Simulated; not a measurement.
# Ni2Hg2O6, r2SCAN +U: a self-consistent calculation at fixed positions

Program: an electronic-structure code (development build), plane waves with its own PAW datasets. The cell is a known structure type with other elements put in, then strained and with its atoms displaced. It was generated, and needn't be a real material.

## Input

Lengths are in Å, energies in eV and positions fractional. Keys for the starting density, mixing and convergence are left out.

```yaml
crystal:
  lattice:
    - [2.65385, 4.672536, -0.038204]
    - [-2.830822, 4.774711, -0.094467]
    - [0.047141, -0.064179, 4.695109]
  atoms:
    - { symbol: Ni, position: [0.022727, 2.1e-05, 0.983573] }
    - { symbol: Ni, position: [0.004753, 0.979775, 0.524822] }
    - { symbol: Hg, position: [0.291639, 0.329184, 0.758139] }
    - { symbol: Hg, position: [0.673567, 0.687762, 0.25689] }
    - { symbol: O, position: [0.857058, 0.841976, 0.254107] }
    - { symbol: O, position: [0.148472, 0.71912, 0.731907] }
    - { symbol: O, position: [0.279165, 0.827469, 0.254216] }
    - { symbol: O, position: [0.15361, 0.131627, 0.766371] }
    - { symbol: O, position: [0.85422, 0.310179, 0.261671] }
    - { symbol: O, position: [0.723334, 0.144261, 0.745325] }
kpoints:
  mp_grid: { grid: [4, 4, 4], shift: [0.5, 0.5, 0.0] }
magnetization:
  spin_polarized: false
scf:
  occupations: { method: fermi_dirac }
  lower_state_search: "off"
hamiltonian:
  pseudopotentials: { kind: paw }
  xc: r2scan
  hubbard:
    projectors: all-electron-ortho-atomic
    sites: [{ species: Ni, l: d, u_eff: 5.05 }]
basis:
  ecutwfc: 500
```

## Result

- Free energy: -42729.2390 eV per cell, -4272.9239 eV per atom (its zero depends on the PAW datasets)
- Energy extrapolated to zero smearing: -42729.1972 eV per cell
- Valence electrons: 112
- k-points at the start of the run: 32
- Spin: not polarised

Electrons near each atom are the smooth valence density's integral over a sphere (radii in Å: Ni 1.38, Hg 1.40, O 0.95). The spheres may overlap, only waves up to 11 Å⁻¹ are summed, and the values aren't ionic charges.

| Atom | Electrons |
|---|---|
| Ni 1 | 20.30 |
| Ni 2 | 20.77 |
| Hg 3 | 19.98 |
| Hg 4 | 20.40 |
| O 5 | 6.20 |
| O 6 | 6.02 |
| O 7 | 5.91 |
| O 8 | 6.40 |
| O 9 | 5.79 |
| O 10 | 5.90 |

Eigenvalues of the Hubbard occupation matrices (for one spin):

- Ni 1 3d: 0.53 0.58 0.99 0.99 0.99
- Ni 2 3d: 0.54 0.56 0.99 0.99 0.99

Long-wave Fourier components of the smooth valence density, as its integral over the cell times exp(-iG·r), in electrons:

| h k l | d, Å | Re | Im |
|---|---|---|---|
| 0 1 0 | 4.818 | 26.9 | 4.02 |
| 1 1 0 | 4.720 | 20.5 | -2.08 |
| 0 0 1 | 4.693 | -0.65 | 4.00 |
| 1 0 0 | 4.666 | 30.5 | -4.17 |
| 0 1 -1 | 3.415 | -30.2 | -8.12 |
| 1 1 -1 | 3.374 | 23.7 | -6.32 |
| 1 0 1 | 3.314 | 30.5 | 2.97 |
| 0 1 1 | 3.311 | 30.5 | 0.93 |
| 1 0 -1 | 3.304 | -30.9 | -9.14 |
| 1 1 1 | 3.284 | -25.1 | 0.07 |
| 1 2 0 | 2.773 | 39.8 | 2.96 |
| 1 -1 0 | 2.740 | 40.5 | -0.97 |
| 2 1 0 | 2.686 | 39.1 | -0.77 |
| 1 2 -1 | 2.424 | 4.98 | -8.71 |

This state isn't known to be the ground state.
